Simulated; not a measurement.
# Ir4Sb4S4, r2SCAN: a self-consistent calculation at fixed positions

Program: an electronic-structure code (development build), plane waves with its own PAW datasets. The cell matches entry 9001248 of the Crystallography Open Database, at 1.034 times its volume per atom.

## Input

Lengths are in Å, energies in eV and positions fractional. Keys for the starting density, mixing and convergence are left out.

```yaml
crystal:
  lattice:
    - [6.092425, 0.0, 0.0]
    - [0.0, 6.092425, 0.0]
    - [0.0, 0.0, 6.092425]
  atoms:
    - { symbol: Ir, position: [0.9933, 0.2612, 0.0022] }
    - { symbol: Ir, position: [0.0067, 0.7388, 0.5022] }
    - { symbol: Ir, position: [0.5067, 0.2612, 0.5022] }
    - { symbol: Ir, position: [0.4933, 0.7388, 0.0022] }
    - { symbol: Sb, position: [0.3776, 0.6276, 0.3776] }
    - { symbol: Sb, position: [0.6224, 0.3724, 0.8776] }
    - { symbol: Sb, position: [0.1224, 0.6276, 0.8776] }
    - { symbol: Sb, position: [0.8776, 0.3724, 0.3776] }
    - { symbol: S, position: [0.6224, 0.8724, 0.6224] }
    - { symbol: S, position: [0.3776, 0.1276, 0.1224] }
    - { symbol: S, position: [0.8776, 0.8724, 0.1224] }
    - { symbol: S, position: [0.1224, 0.1276, 0.6224] }
kpoints:
  mp_grid: { grid: [3, 3, 3], shift: [0.5, 0.5, 0.5] }
magnetization:
  spin_polarized: false
scf:
  occupations: { method: fermi_dirac }
  lower_state_search: "off"
hamiltonian:
  pseudopotentials: { kind: paw }
  xc: r2scan
basis:
  ecutwfc: 500
```

## Result

- Free energy: -77420.3151 eV per cell, -6451.6929 eV per atom (its zero depends on the PAW datasets)
- Energy extrapolated to zero smearing: -77420.3151 eV per cell
- Valence electrons: 152
- k-points at the start of the run: 8
- Spin: not polarised

Electrons near each atom are the smooth valence density's integral over a sphere (radii in Å: Ir 1.40, Sb 1.40, S 1.32). The spheres may overlap, only waves up to 11 Å⁻¹ are summed, and the values aren't ionic charges.

| Atom | Electrons |
|---|---|
| Ir 1 | 16.25 |
| Ir 2 | 16.25 |
| Ir 3 | 16.25 |
| Ir 4 | 16.25 |
| Sb 5 | 13.44 |
| Sb 6 | 13.44 |
| Sb 7 | 13.44 |
| Sb 8 | 13.44 |
| S 9 | 5.34 |
| S 10 | 5.34 |
| S 11 | 5.34 |
| S 12 | 5.34 |

Long-wave Fourier components of the smooth valence density, as the integral over the cell of the density times exp(-iG·r), in electrons:

| h k l | d, Å | Re | Im |
|---|---|---|---|
| 0 1 0 | 6.092 | -26.4 | 0.00 |
| 1 1 0 | 4.308 | 16.8 | 0.00 |
| 1 -1 0 | 4.308 | -16.8 | 0.00 |
| 1 1 1 | 3.518 | -10.3 | -26.1 |
| 1 1 -1 | 3.518 | 10.3 | -26.1 |
| 1 -1 1 | 3.518 | 10.3 | 26.1 |
| 1 -1 -1 | 3.518 | -10.3 | 26.1 |
| 0 0 2 | 3.046 | 42.2 | 23.9 |
| 0 2 0 | 3.046 | -41.7 | 0.00 |
| 2 0 0 | 3.046 | 42.0 | 0.00 |
| 0 1 2 | 2.725 | -3.48 | -28.5 |
| 0 1 -2 | 2.725 | -3.48 | 28.5 |
| 1 2 0 | 2.725 | -28.9 | 0.00 |
| 1 -2 0 | 2.725 | 28.9 | 0.00 |

This state isn't known to be the ground state.
